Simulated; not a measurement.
# Os2LuSi2, PBE: a self-consistent calculation at fixed positions

Program: an electronic-structure code (development build), plane waves with its own PAW datasets. The cell is strained, with displaced atoms. It was generated, and needn't be a real material.

## Input

Lengths are in Å, energies in eV and positions fractional. Keys for the starting density, mixing and convergence are left out.

```yaml
crystal:
  lattice:
    - [-0.001853, 3.985021, 0.006026]
    - [3.993635, -0.001853, -0.008283]
    - [2.005515, 1.984583, -4.596291]
  atoms:
    - { symbol: Os, position: [0.709993, 0.253734, 0.540911] }
    - { symbol: Os, position: [0.251464, 0.771564, 0.473081] }
    - { symbol: Lu, position: [0.957243, 0.967161, 0.990149] }
    - { symbol: Si, position: [0.405336, 0.293902, 0.240741] }
    - { symbol: Si, position: [0.641996, 0.640396, 0.789298] }
kpoints:
  mp_grid: { grid: [5, 5, 4], shift: [0.5, 0.0, 0.5] }
magnetization:
  spin_polarized: false
scf:
  occupations: { method: fermi_dirac }
  lower_state_search: "off"
hamiltonian:
  pseudopotentials: { kind: paw }
  xc: pbe
basis:
  ecutwfc: 420
```

## Result

- Free energy: -38772.6032 eV per cell, -7754.5206 eV per atom (its zero depends on the PAW datasets)
- Energy extrapolated to zero smearing: -38772.5541 eV per cell
- Valence electrons: 65
- k-points at the start of the run: 50
- Spin: not polarised

Electrons near each atom are the smooth valence density's integral over a sphere (radii in Å: Os 1.40, Lu 1.40, Si 1.40). The spheres may overlap, only waves up to 11 Å⁻¹ are summed, and the values aren't ionic charges.

| Atom | Electrons |
|---|---|
| Os 1 | 15.35 |
| Os 2 | 15.56 |
| Lu 3 | 23.17 |
| Si 4 | 5.21 |
| Si 5 | 4.61 |

Long-wave Fourier components of the smooth valence density, as its integral over the cell times exp(-iG·r), in electrons:

| h k l | d, Å | Re | Im |
|---|---|---|---|
| 0 0 1 | 4.595 | -2.84 | 2.29 |
| 0 1 1 | 3.668 | 18.5 | 4.26 |
| 1 0 0 | 3.660 | 13.0 | 5.12 |
| 0 1 0 | 3.657 | 18.4 | 3.50 |
| 1 0 1 | 3.652 | 13.6 | 6.77 |
| 1 -1 0 | 2.822 | 1.48 | -3.11 |
| 1 1 1 | 2.820 | -1.17 | 8.50 |
| 0 1 2 | 2.436 | 9.22 | 5.76 |
| 1 0 -1 | 2.432 | 19.9 | 3.83 |
| 0 1 -1 | 2.426 | 11.7 | 2.56 |
| 1 0 2 | 2.425 | 18.3 | 5.61 |
| 1 -1 -1 | 2.410 | 28.2 | 3.14 |
| 1 1 2 | 2.404 | 26.2 | 7.58 |
| 1 1 0 | 2.402 | 26.4 | 7.28 |

This state isn't known to be the ground state.
